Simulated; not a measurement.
# Pt3Lu, PBE: a self-consistent calculation at fixed positions

Program: an electronic-structure code (development build), plane waves with its own PAW datasets. The cell is strained, with displaced atoms. It was generated, and needn't be a real material.

## Input

Lengths are in Å, energies in eV and positions fractional. Keys for the starting density, mixing and convergence are left out.

```yaml
crystal:
  lattice:
    - [4.096938, -0.001938, 0.001134]
    - [-0.001938, 4.093096, 0.000538]
    - [0.001134, 0.000538, 4.091257]
  atoms:
    - { symbol: Pt, position: [0.982354, 0.47212, 0.492476] }
    - { symbol: Pt, position: [0.445516, 0.08897, 0.470493] }
    - { symbol: Pt, position: [0.500529, 0.455535, 0.975493] }
    - { symbol: Lu, position: [0.908537, 0.020379, 0.023169] }
kpoints:
  mp_grid: { grid: [5, 5, 5], shift: [0.0, 0.0, 0.0] }
magnetization:
  spin_polarized: false
scf:
  occupations: { method: fermi_dirac }
  lower_state_search: "off"
hamiltonian:
  pseudopotentials: { kind: paw }
  xc: pbe
basis:
  ecutwfc: 420
```

## Result

- Free energy: -52303.5089 eV per cell, -13075.8772 eV per atom (its zero depends on the PAW datasets)
- Energy extrapolated to zero smearing: -52303.4675 eV per cell
- Valence electrons: 79
- k-points at the start of the run: 63
- Spin: not polarised

Electrons near each atom are the smooth valence density's integral over a sphere (radii in Å: Pt 1.40, Lu 1.40). The spheres may overlap, only waves up to 11 Å⁻¹ are summed, and the values aren't ionic charges.

| Atom | Electrons |
|---|---|
| Pt 1 | 17.14 |
| Pt 2 | 17.28 |
| Pt 3 | 17.22 |
| Lu 4 | 23.32 |

Long-wave Fourier components of the smooth valence density, as its integral over the cell times exp(-iG·r), in electrons:

| h k l | d, Å | Re | Im |
|---|---|---|---|
| 1 0 0 | 4.097 | 3.90 | 7.91 |
| 0 1 0 | 4.093 | 4.94 | -15.9 |
| 0 0 1 | 4.091 | 6.30 | -4.00 |
| 1 -1 0 | 2.897 | 5.89 | 0.43 |
| 1 0 1 | 2.896 | 3.63 | 9.11 |
| 1 1 0 | 2.894 | 5.00 | 9.40 |
| 1 0 -1 | 2.894 | 2.17 | 13.8 |
| 0 1 1 | 2.894 | 7.15 | -2.89 |
| 0 1 -1 | 2.893 | 9.11 | 7.39 |
| 1 -1 1 | 2.365 | 32.6 | 13.8 |
| 1 -1 -1 | 2.364 | 31.5 | 11.9 |
| 1 1 1 | 2.363 | 37.5 | 10.2 |
| 1 1 -1 | 2.362 | 35.9 | 7.88 |
| 2 0 0 | 2.049 | 23.5 | 17.3 |

This state isn't known to be the ground state.
